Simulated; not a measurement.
# Mg2Fe4O8, PBE: a self-consistent calculation at fixed positions

Program: an electronic-structure code (development build), plane waves with its own PAW datasets. The cell is strained, with displaced atoms. It was generated, and needn't be a real material.

## Input

Lengths are in Å, energies in eV and positions fractional. Keys for the starting density, mixing and convergence are left out.

```yaml
crystal:
  lattice:
    - [0.0812, 4.333809, 4.137637]
    - [4.131406, 0.125956, 4.09288]
    - [4.128598, 4.286244, 0.128764]
  atoms:
    - { symbol: Mg, position: [0.025319, 0.998726, 0.998205] }
    - { symbol: Mg, position: [0.248725, 0.250037, 0.239345] }
    - { symbol: Fe, position: [0.639533, 0.619161, 0.62215] }
    - { symbol: Fe, position: [0.115508, 0.653512, 0.642337] }
    - { symbol: Fe, position: [0.641015, 0.60952, 0.120937] }
    - { symbol: Fe, position: [0.651138, 0.103441, 0.620009] }
    - { symbol: O, position: [0.385659, 0.363552, 0.362682] }
    - { symbol: O, position: [0.353457, 0.901109, 0.876295] }
    - { symbol: O, position: [0.412582, 0.35361, 0.855674] }
    - { symbol: O, position: [0.860153, 0.374636, 0.867432] }
    - { symbol: O, position: [0.897987, 0.330795, 0.384289] }
    - { symbol: O, position: [0.900723, 0.845107, 0.884337] }
    - { symbol: O, position: [0.372835, 0.87787, 0.360591] }
    - { symbol: O, position: [0.893141, 0.887953, 0.357207] }
kpoints:
  mp_grid: { grid: [4, 4, 4], shift: [0.5, 0.5, 0.5] }
magnetization:
  spin_polarized: false
scf:
  occupations: { method: gaussian, width: 0.0148 }
  lower_state_search: "off"
hamiltonian:
  pseudopotentials: { kind: paw }
  xc: pbe
basis:
  ecutwfc: 420
```

## Result

- Free energy: -26303.1559 eV per cell, -1878.7969 eV per atom (its zero depends on the PAW datasets)
- Energy extrapolated to zero smearing: -26303.1536 eV per cell
- Valence electrons: 132
- k-points at the start of the run: 32
- Spin: not polarised

Electrons near each atom are the smooth valence density's integral over a sphere (radii in Å: Mg 1.40, Fe 1.40, O 0.95). The spheres may overlap, only waves up to 11 Å⁻¹ are summed, and the values aren't ionic charges.

| Atom | Electrons |
|---|---|
| Mg 1 | 12.19 |
| Mg 2 | 11.59 |
| Fe 3 | 15.72 |
| Fe 4 | 16.12 |
| Fe 5 | 15.81 |
| Fe 6 | 16.10 |
| O 7 | 5.61 |
| O 8 | 5.75 |
| O 9 | 5.68 |
| O 10 | 5.68 |
| O 11 | 5.72 |
| O 12 | 5.71 |
| O 13 | 5.69 |
| O 14 | 5.71 |

Long-wave Fourier components of the smooth valence density, as its integral over the cell times exp(-iG·r), in electrons:

| h k l | d, Å | Re | Im |
|---|---|---|---|
| 1 1 1 | 4.894 | -13.2 | -10.5 |
| 1 0 0 | 4.766 | -6.12 | 12.7 |
| 0 1 0 | 4.702 | -6.79 | 10.4 |
| 0 0 1 | 4.694 | -8.97 | 11.2 |
| 1 0 1 | 4.244 | -2.36 | -1.76 |
| 0 1 1 | 4.088 | -6.30 | -0.23 |
| 1 1 0 | 4.048 | 3.44 | -1.51 |
| 2 1 1 | 2.992 | 13.7 | -0.60 |
| 1 1 2 | 2.971 | 13.5 | -3.17 |
| 1 -1 0 | 2.918 | 14.5 | -8.03 |
| 1 2 1 | 2.906 | 12.9 | -6.74 |
| 0 1 -1 | 2.870 | 13.8 | 0.27 |
| 1 0 -1 | 2.848 | 14.1 | -4.37 |
| 2 1 2 | 2.588 | 19.0 | -24.6 |

This state isn't known to be the ground state.
